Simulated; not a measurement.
# C8Gd6Ir2, a composed functional: a self-consistent calculation at fixed positions

Program: an electronic-structure code (development build), plane waves with its own PAW datasets. The cell is a known structure type with other elements put in, then strained and with its atoms displaced. It was generated, and needn't be a real material.

## Input

Lengths are in Å, energies in eV and positions fractional. Keys for the starting density, mixing and convergence are left out.

```yaml
crystal:
  lattice:
    - [6.071112, -0.006813, -0.007636]
    - [3.043003, -6.650074, 5.9e-05]
    - [1.614414, 0.001617, -5.844788]
  atoms:
    - { symbol: C, position: [0.27132, 0.261753, 0.923842] }
    - { symbol: C, position: [0.445547, 0.260397, 0.074608] }
    - { symbol: C, position: [0.710444, 0.738547, 0.040103] }
    - { symbol: C, position: [0.570447, 0.746262, 0.928083] }
    - { symbol: C, position: [0.050741, 0.751568, 0.43017] }
    - { symbol: C, position: [0.206058, 0.733292, 0.596206] }
    - { symbol: C, position: [0.940644, 0.269286, 0.586373] }
    - { symbol: C, position: [0.788386, 0.241408, 0.427737] }
    - { symbol: Gd, position: [0.182528, 0.622148, 0.986887] }
    - { symbol: Gd, position: [0.827258, 0.377988, 0.002053] }
    - { symbol: Gd, position: [0.310864, 0.373594, 0.501872] }
    - { symbol: Gd, position: [0.693494, 0.594085, 0.518725] }
    - { symbol: Gd, position: [0.738342, 0.002493, 0.762794] }
    - { symbol: Gd, position: [0.231471, 0.011357, 0.220535] }
    - { symbol: Ir, position: [0.261971, 0.026257, 0.731539] }
    - { symbol: Ir, position: [0.731729, 0.00852, 0.274703] }
kpoints:
  mp_grid: { grid: [4, 3, 3], shift: [0.0, 0.0, 0.5] }
magnetization:
  spin_polarized: false
scf:
  occupations: { method: fermi_dirac, width: 0.0108 }
  lower_state_search: "off"
hamiltonian:
  pseudopotentials: { kind: paw }
  xc: { exchange: rpw86, correlation: lyp }
basis:
  ecutwfc: 420
```

## Result

- Free energy: -82320.5714 eV per cell, -5145.0357 eV per atom (its zero depends on the PAW datasets)
- Energy extrapolated to zero smearing: -82320.5648 eV per cell
- Valence electrons: 174
- k-points at the start of the run: 19
- Spin: not polarised

Electrons near each atom are the smooth valence density's integral over a sphere (radii in Å: C 1.06, Gd 1.40, Ir 1.40). The spheres may overlap, only waves up to 11 Å⁻¹ are summed, and the values aren't ionic charges.

| Atom | Electrons |
|---|---|
| C 1 | 4.01 |
| C 2 | 3.87 |
| C 3 | 4.55 |
| C 4 | 4.56 |
| C 5 | 3.90 |
| C 6 | 3.93 |
| C 7 | 3.93 |
| C 8 | 3.95 |
| Gd 9 | 16.01 |
| Gd 10 | 16.08 |
| Gd 11 | 16.06 |
| Gd 12 | 16.04 |
| Gd 13 | 16.09 |
| Gd 14 | 16.05 |
| Ir 15 | 15.98 |
| Ir 16 | 15.92 |

Long-wave Fourier components of the smooth valence density, as its integral over the cell times exp(-iG·r), in electrons:

| h k l | d, Å | Re | Im |
|---|---|---|---|
| 0 1 0 | 6.647 | 13.2 | -7.17 |
| 0 0 1 | 5.843 | 0.70 | 4.83 |
| 1 1 0 | 5.359 | -5.18 | -0.31 |
| 1 0 0 | 5.349 | 0.88 | 0.16 |
| 1 1 1 | 4.541 | 6.19 | -6.86 |
| 1 0 1 | 4.538 | 11.7 | -4.01 |
| 0 1 -1 | 4.391 | 2.80 | 5.12 |
| 0 1 1 | 4.386 | -0.77 | 0.18 |
| 1 1 -1 | 3.542 | 0.26 | 1.70 |
| 1 0 -1 | 3.537 | 6.52 | -0.27 |
| 1 2 0 | 3.536 | -6.49 | 5.28 |
| 1 -1 0 | 3.528 | -1.17 | -1.27 |
| 0 2 0 | 3.323 | 28.1 | -5.71 |
| 1 2 1 | 3.267 | -31.8 | -10.1 |

This state isn't known to be the ground state.
